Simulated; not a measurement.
# Ir2As2, r2SCAN: a self-consistent calculation at fixed positions

Program: an electronic-structure code (development build), plane waves with its own PAW datasets. The cell is a known structure type with other elements put in, at an estimated volume. It was generated, and needn't be a real material.

## Input

Lengths are in Å, energies in eV and positions fractional. Keys for the starting density, mixing and convergence are left out.

```yaml
crystal:
  lattice:
    - [2.92210325, 2.92210325, 0.0]
    - [-2.92210325, 2.92210325, 0.0]
    - [0.0, 0.0, 5.8442065]
  atoms:
    - { symbol: Ir, position: [0.0, 0.0, 0.0], spin: 1.0 }
    - { symbol: Ir, position: [0.5, 0.5, 0.5], spin: -1.0 }
    - { symbol: As, position: [0.5, 0.0, 0.25] }
    - { symbol: As, position: [0.0, 0.5, 0.75] }
kpoints:
  mp_grid: { grid: [4, 4, 3], shift: [0.0, 0.0, 0.5] }
magnetization:
  spin_polarized: true
scf:
  occupations: { method: gaussian, width: 0.0359 }
hamiltonian:
  pseudopotentials: { kind: paw }
  xc: r2scan
basis:
  ecutwfc: 500
```

## Result

- Free energy: -33625.5651 eV per cell, -8406.3913 eV per atom (its zero depends on the PAW datasets)
- Energy extrapolated to zero smearing: -33625.5635 eV per cell
- Valence electrons: 64
- k-points at the start of the run: 12
- Spin: collinear, with every site's spin moment under 0.01 μB

Electrons near each atom are the smooth valence density's integral over a sphere (radii in Å: Ir 1.40, As 1.40). The spheres may overlap, only waves up to 11 Å⁻¹ are summed, and the values aren't ionic charges.

| Atom | Electrons |
|---|---|
| Ir 1 | 15.84 |
| Ir 2 | 15.84 |
| As 3 | 14.11 |
| As 4 | 14.11 |

Long-wave Fourier components of the smooth valence density, as its integral over the cell times exp(-iG·r), in electrons:

| h k l | d, Å | Re | Im |
|---|---|---|---|
| 1 0 1 | 3.374 | 22.0 | 21.4 |
| 1 0 -1 | 3.374 | 22.0 | -21.4 |
| 0 1 1 | 3.374 | 22.0 | -21.4 |
| 0 1 -1 | 3.374 | 22.0 | 21.4 |
| 0 0 2 | 2.922 | -0.24 | 0.00 |
| 1 1 0 | 2.922 | -0.24 | 0.00 |
| 1 -1 0 | 2.922 | -0.24 | 0.00 |
| 2 0 0 | 2.066 | 26.8 | 0.00 |
| 0 2 0 | 2.066 | 26.8 | 0.00 |
| 1 1 2 | 2.066 | 26.9 | 0.00 |
| 1 1 -2 | 2.066 | 26.9 | 0.00 |
| 1 -1 2 | 2.066 | 26.9 | 0.00 |
| 1 -1 -2 | 2.066 | 26.9 | 0.00 |
| 1 -2 1 | 1.762 | 8.79 | 12.3 |

This state isn't known to be the ground state.
